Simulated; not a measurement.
# PtTlSe6, a composed functional: a self-consistent calculation at fixed positions

Program: an electronic-structure code (development build), plane waves with its own PAW datasets. The cell is a known structure type with other elements put in, at an estimated volume. It was generated, and needn't be a real material.

## Input

Lengths are in Å, energies in eV and positions fractional. Keys for the starting density, mixing and convergence are left out.

```yaml
crystal:
  lattice:
    - [6.416237, 0.0, 0.0]
    - [-3.208118, 5.556628, 0.0]
    - [0.0, -3.704414, 5.907211]
  atoms:
    - { symbol: Pt, position: [0.0, 0.0, 0.0] }
    - { symbol: Tl, position: [0.5, 0.0, 0.5] }
    - { symbol: Se, position: [0.236, 0.876, 0.751] }
    - { symbol: Se, position: [0.875, 0.111, 0.751] }
    - { symbol: Se, position: [0.64, 0.515, 0.751] }
    - { symbol: Se, position: [0.764, 0.124, 0.249] }
    - { symbol: Se, position: [0.125, 0.889, 0.249] }
    - { symbol: Se, position: [0.36, 0.485, 0.249] }
kpoints:
  mp_grid: { grid: [2, 2, 2], shift: [0, 0, 0] }
magnetization:
  spin_polarized: false
scf:
  occupations: { method: gaussian, width: 0.1781 }
hamiltonian:
  pseudopotentials: { kind: paw }
  xc:
    exchange: pbe
    correlation: pbe
    exx: { coeff: 0.488, omega: 0.231 }
basis:
  ecutwfc: 420
```

## Result

The hybrid ran on the mesh above. Its free energy and density were then corrected to a 4×4×3 mesh, by adding the change that a PBE run showed between the two meshes.

- Free energy: -56802.9538 eV per cell, -7100.3692 eV per atom (its zero depends on the PAW datasets)
- Valence electrons: 127
- k-points at the start of the run: 4
- Spin: not polarised

Electrons near each atom are the smooth valence density's integral over a sphere (radii in Å: Pt 1.40, Tl 1.40, Se 1.40). The spheres may overlap, only waves up to 11 Å⁻¹ are summed, and the values aren't ionic charges.

| Atom | Electrons |
|---|---|
| Pt 1 | 17.36 |
| Tl 2 | 11.62 |
| Se 3 | 14.91 |
| Se 4 | 14.91 |
| Se 5 | 14.91 |
| Se 6 | 14.91 |
| Se 7 | 14.91 |
| Se 8 | 14.91 |

Long-wave Fourier components of the smooth valence density, as its integral over the cell times exp(-iG·r), in electrons:

| h k l | d, Å | Re | Im |
|---|---|---|---|
| 0 0 1 | 5.907 | 5.36 | 0.00 |
| 0 1 -1 | 5.302 | 9.13 | 0.00 |
| 1 0 0 | 5.302 | 9.13 | 0.00 |
| 1 -1 0 | 5.302 | 9.13 | 0.00 |
| 0 1 0 | 4.708 | 36.7 | 0.00 |
| 1 0 -1 | 4.708 | 36.7 | 0.00 |
| 1 -1 1 | 4.708 | 36.7 | 0.00 |
| 1 0 1 | 3.464 | 8.70 | 0.00 |
| 1 -1 -1 | 3.464 | 8.70 | 0.00 |
| 0 1 -2 | 3.464 | 8.69 | 0.00 |
| 1 1 -1 | 3.208 | -12.2 | 0.00 |
| 2 -1 0 | 3.208 | -12.2 | 0.00 |
| 1 -2 1 | 3.208 | -12.2 | 0.00 |
| 0 1 1 | 2.988 | 0.58 | 0.00 |

This state isn't known to be the ground state.
